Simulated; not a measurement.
# Cl12Ru4, PBE: a self-consistent calculation at fixed positions

Program: an electronic-structure code (development build), plane waves with its own PAW datasets. The cell is a known structure type with other elements put in, then strained and with its atoms displaced. It was generated, and needn't be a real material.

## Input

Lengths are in Å, energies in eV and positions fractional. Keys for the starting density, mixing and convergence are left out.

```yaml
crystal:
  lattice:
    - [10.591654, 0.101328, -0.123719]
    - [0.052864, 5.722536, -0.00648]
    - [-0.071429, -0.007171, 6.117163]
  atoms:
    - { symbol: Cl, position: [0.402466, 0.252425, 0.105382] }
    - { symbol: Cl, position: [0.093156, 0.25849, 0.106541] }
    - { symbol: Cl, position: [0.907743, 0.758844, 0.890925] }
    - { symbol: Cl, position: [0.586612, 0.759145, 0.900887] }
    - { symbol: Ru, position: [0.255114, 0.032773, 0.251199] }
    - { symbol: Ru, position: [0.25098, 0.490188, 0.247131] }
    - { symbol: Ru, position: [0.75407, 0.985557, 0.743541] }
    - { symbol: Ru, position: [0.750149, 0.502487, 0.73673] }
    - { symbol: Cl, position: [0.248981, 0.75347, 0.93697] }
    - { symbol: Cl, position: [0.746213, 0.257268, 0.052372] }
    - { symbol: Cl, position: [0.251265, 0.246586, 0.563285] }
    - { symbol: Cl, position: [0.738528, 0.742478, 0.418919] }
    - { symbol: Cl, position: [0.595963, 0.255844, 0.602862] }
    - { symbol: Cl, position: [0.893967, 0.241076, 0.582516] }
    - { symbol: Cl, position: [0.08927, 0.733999, 0.417153] }
    - { symbol: Cl, position: [0.403954, 0.748264, 0.412912] }
kpoints:
  mp_grid: { grid: [2, 3, 3], shift: [0.0, 0.5, 0.0] }
magnetization:
  spin_polarized: false
scf:
  occupations: { method: fermi_dirac }
  lower_state_search: "off"
hamiltonian:
  pseudopotentials: { kind: paw }
  xc: pbe
basis:
  ecutwfc: 420
```

## Result

- Free energy: -36476.7791 eV per cell, -2279.7987 eV per atom (its zero depends on the PAW datasets)
- Energy extrapolated to zero smearing: -36476.6235 eV per cell
- Valence electrons: 148
- k-points at the start of the run: 10
- Spin: not polarised

Electrons near each atom are the smooth valence density's integral over a sphere (radii in Å: Cl 1.28, Ru 1.40). The spheres may overlap, only waves up to 11 Å⁻¹ are summed, and the values aren't ionic charges.

| Atom | Electrons |
|---|---|
| Cl 1 | 6.36 |
| Cl 2 | 6.30 |
| Cl 3 | 6.29 |
| Cl 4 | 6.19 |
| Ru 5 | 15.30 |
| Ru 6 | 15.29 |
| Ru 7 | 15.24 |
| Ru 8 | 15.21 |
| Cl 9 | 6.19 |
| Cl 10 | 6.21 |
| Cl 11 | 6.28 |
| Cl 12 | 6.21 |
| Cl 13 | 6.27 |
| Cl 14 | 6.27 |
| Cl 15 | 6.16 |
| Cl 16 | 6.21 |

Long-wave Fourier components of the smooth valence density, as the integral over the cell of the density times exp(-iG·r), in electrons:

| h k l | d, Å | Re | Im |
|---|---|---|---|
| 1 0 0 | 10.588 | -0.93 | 0.15 |
| 0 0 1 | 6.116 | -2.52 | 0.08 |
| 0 1 0 | 5.722 | -0.89 | -2.09 |
| 1 0 -1 | 5.350 | 58.3 | -2.43 |
| 2 0 0 | 5.294 | -58.6 | 1.29 |
| 1 0 1 | 5.243 | -58.4 | -1.21 |
| 1 1 0 | 5.074 | -4.53 | 0.47 |
| 1 -1 0 | 4.995 | 4.12 | 0.34 |
| 0 1 -1 | 4.182 | 6.10 | -1.45 |
| 0 1 1 | 4.174 | -4.55 | 1.20 |
| 2 0 -1 | 4.050 | 1.12 | -0.48 |
| 2 0 1 | 3.957 | 1.48 | -0.05 |
| 1 1 -1 | 3.930 | 0.53 | -3.40 |
| 2 1 0 | 3.923 | 1.07 | 5.65 |

This state isn't known to be the ground state.
